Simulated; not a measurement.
# Al2C2B, r2SCAN: a self-consistent calculation at fixed positions

Program: an electronic-structure code (development build), plane waves with its own PAW datasets. The cell is a known structure type with other elements put in, at an estimated volume. It was generated, and needn't be a real material.

## Input

Lengths are in Å, energies in eV and positions fractional. Keys for the starting density, mixing and convergence are left out.

```yaml
crystal:
  lattice:
    - [3.15914, 0.0, 0.0]
    - [-1.57957, 2.735897, 0.0]
    - [0.0, 0.0, 5.441728]
  atoms:
    - { symbol: Al, position: [0.33333, 0.66667, 0.3773] }
    - { symbol: Al, position: [0.66667, 0.33333, 0.6227] }
    - { symbol: C, position: [0.33333, 0.66667, 0.7346] }
    - { symbol: C, position: [0.66667, 0.33333, 0.2654] }
    - { symbol: B, position: [0.0, 0.0, 0.0] }
kpoints:
  mp_grid: { grid: [7, 7, 4], shift: [0.0, 0.0, 0.5] }
magnetization:
  spin_polarized: false
scf:
  occupations: { method: fermi_dirac }
  lower_state_search: "off"
hamiltonian:
  pseudopotentials: { kind: paw }
  xc: r2scan
basis:
  ecutwfc: 500
```

## Result

- Free energy: -1733.8042 eV per cell, -346.7608 eV per atom (its zero depends on the PAW datasets)
- Energy extrapolated to zero smearing: -1733.7907 eV per cell
- Valence electrons: 17
- k-points at the start of the run: 24
- Spin: not polarised

Electrons near each atom are the smooth valence density's integral over a sphere (radii in Å: Al 1.40, C 1.06, B 1.15). The spheres may overlap, only waves up to 11 Å⁻¹ are summed, and the values aren't ionic charges.

| Atom | Electrons |
|---|---|
| Al 1 | 3.86 |
| Al 2 | 3.86 |
| C 3 | 4.09 |
| C 4 | 4.09 |
| B 5 | 2.12 |

Long-wave Fourier components of the smooth valence density, as its integral over the cell times exp(-iG·r), in electrons:

| h k l | d, Å | Re | Im |
|---|---|---|---|
| 0 0 1 | 5.442 | -1.08 | 0.00 |
| 1 0 0 | 2.736 | -1.62 | 0.00 |
| 0 1 0 | 2.736 | -1.62 | 0.00 |
| 1 -1 0 | 2.736 | -1.62 | 0.00 |
| 0 0 2 | 2.721 | -3.29 | 0.00 |
| 0 1 1 | 2.444 | -2.02 | 0.00 |
| 0 1 -1 | 2.444 | 4.27 | 0.00 |
| 1 0 1 | 2.444 | 4.27 | 0.00 |
| 1 0 -1 | 2.444 | -2.02 | 0.00 |
| 1 -1 1 | 2.444 | -2.02 | 0.00 |
| 1 -1 -1 | 2.444 | 4.27 | 0.00 |
| 0 1 2 | 1.929 | 2.06 | 0.00 |
| 0 1 -2 | 1.929 | 0.59 | 0.00 |
| 1 0 2 | 1.929 | 0.59 | 0.00 |

This state isn't known to be the ground state.
